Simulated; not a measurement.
# KF2Gd, LDA with spin-orbit coupling: a self-consistent calculation at fixed positions

Program: an electronic-structure code (development build), plane waves with its own PAW datasets. The cell is a known structure type with other elements put in, at an estimated volume. It was generated, and needn't be a real material.

## Input

Lengths are in Å, energies in eV and positions fractional. Keys for the starting density, mixing and convergence are left out.

```yaml
crystal:
  lattice:
    - [1.827806, 3.16585, 0.0]
    - [-1.827806, 3.16585, 0.0]
    - [0.0, -2.110563, 6.243333]
  atoms:
    - { symbol: K, position: [0.0, 0.0, 0.0] }
    - { symbol: F, position: [0.23, 0.23, 0.69] }
    - { symbol: F, position: [0.77, 0.77, 0.31] }
    - { symbol: Gd, position: [0.5, 0.5, 0.5], spin: 7, spin_axis: [0.5, 0.86603, 0.0] }
kpoints:
  mp_grid: { grid: [6, 6, 3], shift: [0.0, 0.0, 0.5] }
magnetization:
  noncollinear: true
  spin_orbit: true
scf:
  occupations: { method: fermi_dirac, width: 0.0838 }
hamiltonian:
  pseudopotentials: { kind: paw_fr }
  xc: lda
basis:
  ecutwfc: 420
```

## Result

- Free energy: -12224.1508 eV per cell, -3056.0377 eV per atom (its zero depends on the PAW datasets)
- Energy extrapolated to zero smearing: -12224.0850 eV per cell
- Valence electrons: 41
- k-points at the start of the run: 56
- Spin: spinor wavefunctions
- Total spin moment of the cell: about (0.1, 0.1, 7.2) μB

Electrons near each atom are the smooth valence density's integral over a sphere (radii in Å: K 1.40, F 0.96, Gd 1.40). The spheres may overlap, only waves up to 11 Å⁻¹ are summed, and the values aren't ionic charges. The spin moments are the program's own, under a smooth weight round each atom that overlaps its neighbours', so an atom can show some of a neighbour's spin and they needn't add up to the total.

| Atom | Electrons | Spin moment (x, y, z), μB |
|---|---|---|
| K 1 | 7.90 | 0.00, 0.00, 0.03 |
| F 2 | 6.69 | 0.00, 0.00, 0.14 |
| F 3 | 6.69 | 0.00, 0.00, 0.14 |
| Gd 4 | 15.89 | 0.06, 0.05, 6.44 |

Long-wave Fourier components of the smooth valence density, as its integral over the cell times exp(-iG·r), in electrons:

| h k l | d, Å | Re | Im |
|---|---|---|---|
| 0 0 1 | 6.243 | -12.7 | 0.00 |
| 0 0 2 | 3.122 | 7.90 | 0.00 |
| 0 1 0 | 3.122 | -4.30 | 0.00 |
| 1 0 0 | 3.122 | -4.30 | 0.00 |
| 1 1 -1 | 3.122 | -4.30 | 0.00 |
| 0 1 -1 | 2.999 | 5.00 | 0.00 |
| 1 0 -1 | 2.999 | 5.00 | 0.00 |
| 1 1 0 | 2.999 | 5.00 | 0.00 |
| 0 1 1 | 2.623 | 22.5 | 0.00 |
| 1 0 1 | 2.623 | 22.5 | 0.00 |
| 1 1 -2 | 2.623 | 22.5 | 0.00 |
| 1 1 1 | 2.418 | 1.00 | 0.00 |
| 0 1 -2 | 2.418 | 1.00 | 0.00 |
| 1 0 -2 | 2.418 | 1.00 | 0.00 |

This state isn't known to be the ground state.
